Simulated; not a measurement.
# Sb4Cu2Tb2, r2SCAN: a self-consistent calculation at fixed positions

Program: an electronic-structure code (development build), plane waves with its own PAW datasets. The cell is a known structure type with other elements put in, then strained and with its atoms displaced. It was generated, and needn't be a real material.

## Input

Lengths are in Å, energies in eV and positions fractional. Keys for the starting density, mixing and convergence are left out.

```yaml
crystal:
  lattice:
    - [4.116518, -0.017624, 0.108743]
    - [-0.017624, 4.305151, 0.026092]
    - [0.256703, 0.061594, 9.980007]
  atoms:
    - { symbol: Sb, position: [0.277271, 0.230558, 0.660925] }
    - { symbol: Sb, position: [0.763439, 0.71437, 0.340236] }
    - { symbol: Cu, position: [0.741556, 0.224879, 0.01291] }
    - { symbol: Cu, position: [0.281333, 0.750226, 0.003495] }
    - { symbol: Tb, position: [0.196009, 0.236375, 0.243058] }
    - { symbol: Tb, position: [0.753807, 0.742438, 0.765105] }
    - { symbol: Sb, position: [0.765917, 0.21544, 0.496974] }
    - { symbol: Sb, position: [0.271599, 0.788707, 0.486461] }
kpoints:
  mp_grid: { grid: [5, 4, 2], shift: [0.5, 0.0, 0.5] }
magnetization:
  spin_polarized: false
scf:
  occupations: { method: fermi_dirac }
  lower_state_search: standard
hamiltonian:
  pseudopotentials: { kind: paw }
  xc: r2scan
basis:
  ecutwfc: 500
```

## Result

- Free energy: -59153.3157 eV per cell, -7394.1645 eV per atom (its zero depends on the PAW datasets)
- Energy extrapolated to zero smearing: -59153.1424 eV per cell
- Valence electrons: 136
- k-points at the start of the run: 20
- Spin: not polarised

Electrons near each atom are the smooth valence density's integral over a sphere (radii in Å: Sb 1.40, Cu 1.40, Tb 1.40). The spheres may overlap, only waves up to 11 Å⁻¹ are summed, and the values aren't ionic charges.

| Atom | Electrons |
|---|---|
| Sb 1 | 13.57 |
| Sb 2 | 13.70 |
| Cu 3 | 18.19 |
| Cu 4 | 18.19 |
| Tb 5 | 16.95 |
| Tb 6 | 16.82 |
| Sb 7 | 13.73 |
| Sb 8 | 13.77 |

Long-wave Fourier components of the smooth valence density, as its integral over the cell times exp(-iG·r), in electrons:

| h k l | d, Å | Re | Im |
|---|---|---|---|
| 0 0 1 | 9.969 | -3.87 | -3.39 |
| 0 0 2 | 4.985 | 17.1 | 0.63 |
| 0 1 0 | 4.305 | 7.23 | -0.09 |
| 1 0 0 | 4.112 | -0.36 | 1.21 |
| 0 1 1 | 3.970 | -11.6 | 1.94 |
| 0 1 -1 | 3.934 | 8.02 | 0.28 |
| 1 0 1 | 3.873 | -11.3 | -5.56 |
| 1 0 -1 | 3.733 | 5.18 | 6.99 |
| 0 0 3 | 3.323 | 25.3 | -7.51 |
| 0 1 2 | 3.278 | -16.6 | -2.49 |
| 1 0 2 | 3.257 | -25.2 | 1.81 |
| 0 1 -2 | 3.238 | 29.5 | 3.58 |
| 1 0 -2 | 3.094 | 8.60 | -2.15 |
| 1 -1 0 | 2.987 | -6.35 | 3.00 |

This state isn't known to be the ground state.
